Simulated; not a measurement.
# Sc2Ag2Sn2, PBEsol: a self-consistent calculation at fixed positions

Program: an electronic-structure code (development build), plane waves with its own PAW datasets. The cell is a known structure type with other elements put in, at an estimated volume. It was generated, and needn't be a real material.

## Input

Lengths are in Å, energies in eV and positions fractional. Keys for the starting density, mixing and convergence are left out.

```yaml
crystal:
  lattice:
    - [2.346773, 4.064728, 0.0]
    - [-2.346773, 4.064728, 0.0]
    - [0.0, 0.0, 7.547634]
  atoms:
    - { symbol: Sc, position: [0.0, 0.0, 0.25] }
    - { symbol: Sc, position: [0.0, 0.0, 0.75] }
    - { symbol: Ag, position: [0.3333, 0.3334, 0.0619] }
    - { symbol: Ag, position: [0.6666, 0.6667, 0.5619] }
    - { symbol: Sn, position: [0.3333, 0.3334, 0.4778] }
    - { symbol: Sn, position: [0.6666, 0.6667, 0.9778] }
kpoints:
  mp_grid: { grid: [5, 5, 3], shift: [0.0, 0.0, 0.0] }
magnetization:
  spin_polarized: false
scf:
  occupations: { method: fermi_dirac }
  lower_state_search: "off"
hamiltonian:
  pseudopotentials: { kind: paw }
  xc: pbesol
basis:
  ecutwfc: 420
```

## Result

- Free energy: -31169.3082 eV per cell, -5194.8847 eV per atom (its zero depends on the PAW datasets)
- Energy extrapolated to zero smearing: -31169.2805 eV per cell
- Valence electrons: 88
- k-points at the start of the run: 24
- Spin: not polarised

Electrons near each atom are the smooth valence density's integral over a sphere (radii in Å: Sc 1.40, Ag 1.40, Sn 1.40). The spheres may overlap, only waves up to 11 Å⁻¹ are summed, and the values aren't ionic charges.

| Atom | Electrons |
|---|---|
| Sc 1 | 9.29 |
| Sc 2 | 9.29 |
| Ag 3 | 18.12 |
| Ag 4 | 18.12 |
| Sn 5 | 12.30 |
| Sn 6 | 12.30 |

Long-wave Fourier components of the smooth valence density, as the integral over the cell of the density times exp(-iG·r), in electrons:

| h k l | d, Å | Re | Im |
|---|---|---|---|
| 0 1 0 | 4.065 | -9.71 | 0.01 |
| 1 0 0 | 4.065 | -9.71 | -0.01 |
| 1 1 0 | 4.065 | -9.69 | 0.00 |
| 0 0 2 | 3.774 | 24.5 | -15.0 |
| 0 1 1 | 3.579 | -11.5 | -6.56 |
| 0 1 -1 | 3.579 | 11.5 | -6.56 |
| 1 0 1 | 3.579 | -11.5 | -6.56 |
| 1 0 -1 | 3.579 | 11.5 | -6.56 |
| 1 1 1 | 3.579 | 11.5 | 6.56 |
| 1 1 -1 | 3.579 | -11.5 | 6.56 |
| 0 1 2 | 2.766 | -27.2 | 6.18 |
| 0 1 -2 | 2.766 | -27.2 | -6.17 |
| 1 0 2 | 2.766 | -27.2 | 6.17 |
| 1 0 -2 | 2.766 | -27.2 | -6.18 |

This state isn't known to be the ground state.
